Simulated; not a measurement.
# Cu4Mg2O6, r2SCAN: a self-consistent calculation at fixed positions

Program: an electronic-structure code (development build), plane waves with its own PAW datasets. The cell is a crystal's, with a point defect. It was generated, and needn't be a real material.

## Input

Lengths are in Å, energies in eV and positions fractional. Keys for the starting density, mixing and convergence are left out.

```yaml
crystal:
  lattice:
    - [4.009455, -0.018331, -0.035094]
    - [-0.042848, 9.372409, -0.065868]
    - [-0.027988, -0.022473, 3.197124]
  atoms:
    - { symbol: Cu, position: [0.241411, 0.249736, 0.391697] }
    - { symbol: Mg, position: [0.73102, 0.748262, 0.608142] }
    - { symbol: Cu, position: [0.748394, 0.091456, 0.818557] }
    - { symbol: Mg, position: [0.756004, 0.420042, 0.802967] }
    - { symbol: Cu, position: [0.268031, 0.919606, 0.150295] }
    - { symbol: Cu, position: [0.255875, 0.587063, 0.160123] }
    - { symbol: O, position: [0.729761, 0.255312, 0.4252] }
    - { symbol: O, position: [0.238503, 0.741451, 0.536651] }
    - { symbol: O, position: [0.233577, 0.093077, 0.860111] }
    - { symbol: O, position: [0.237029, 0.403594, 0.853621] }
    - { symbol: O, position: [0.751793, 0.908983, 0.115842] }
    - { symbol: O, position: [0.750147, 0.582326, 0.109251] }
kpoints:
  mp_grid: { grid: [5, 2, 6], shift: [0.5, 0.5, 0.0] }
magnetization:
  spin_polarized: false
scf:
  occupations: { method: methfessel_paxton, width: 0.0254 }
  lower_state_search: "off"
hamiltonian:
  pseudopotentials: { kind: paw }
  xc: r2scan
basis:
  ecutwfc: 500
```

## Result

- Free energy: -33789.4684 eV per cell, -2815.7890 eV per atom (its zero depends on the PAW datasets)
- Energy extrapolated to zero smearing: -33789.4683 eV per cell
- Valence electrons: 132
- k-points at the start of the run: 30
- Spin: not polarised

Electrons near each atom are the smooth valence density's integral over a sphere (radii in Å: Cu 1.40, Mg 1.40, O 0.95). The spheres may overlap, only waves up to 11 Å⁻¹ are summed, and the values aren't ionic charges.

| Atom | Electrons |
|---|---|
| Cu 1 | 18.77 |
| Mg 2 | 9.52 |
| Cu 3 | 18.86 |
| Mg 4 | 10.20 |
| Cu 5 | 18.91 |
| Cu 6 | 19.10 |
| O 7 | 5.75 |
| O 8 | 5.75 |
| O 9 | 5.69 |
| O 10 | 5.73 |
| O 11 | 5.72 |
| O 12 | 5.79 |

Long-wave Fourier components of the smooth valence density, as its integral over the cell times exp(-iG·r), in electrons:

| h k l | d, Å | Re | Im |
|---|---|---|---|
| 0 1 0 | 9.371 | 6.78 | -5.49 |
| 0 2 0 | 4.686 | 1.04 | -8.96 |
| 1 0 0 | 4.009 | -1.61 | -16.2 |
| 1 -1 0 | 3.698 | -5.11 | 8.45 |
| 1 1 0 | 3.673 | 2.50 | 3.52 |
| 0 0 1 | 3.196 | 12.2 | -8.77 |
| 0 3 0 | 3.124 | 0.07 | 15.4 |
| 1 -2 0 | 3.060 | -6.25 | 4.42 |
| 0 1 -1 | 3.039 | -8.71 | 4.39 |
| 1 2 0 | 3.032 | 5.46 | 3.12 |
| 0 1 1 | 3.012 | 16.9 | 14.7 |
| 0 2 -1 | 2.658 | 34.1 | -5.27 |
| 0 2 1 | 2.623 | 44.4 | -0.24 |
| 1 0 -1 | 2.521 | 38.3 | -2.00 |

This state isn't known to be the ground state.
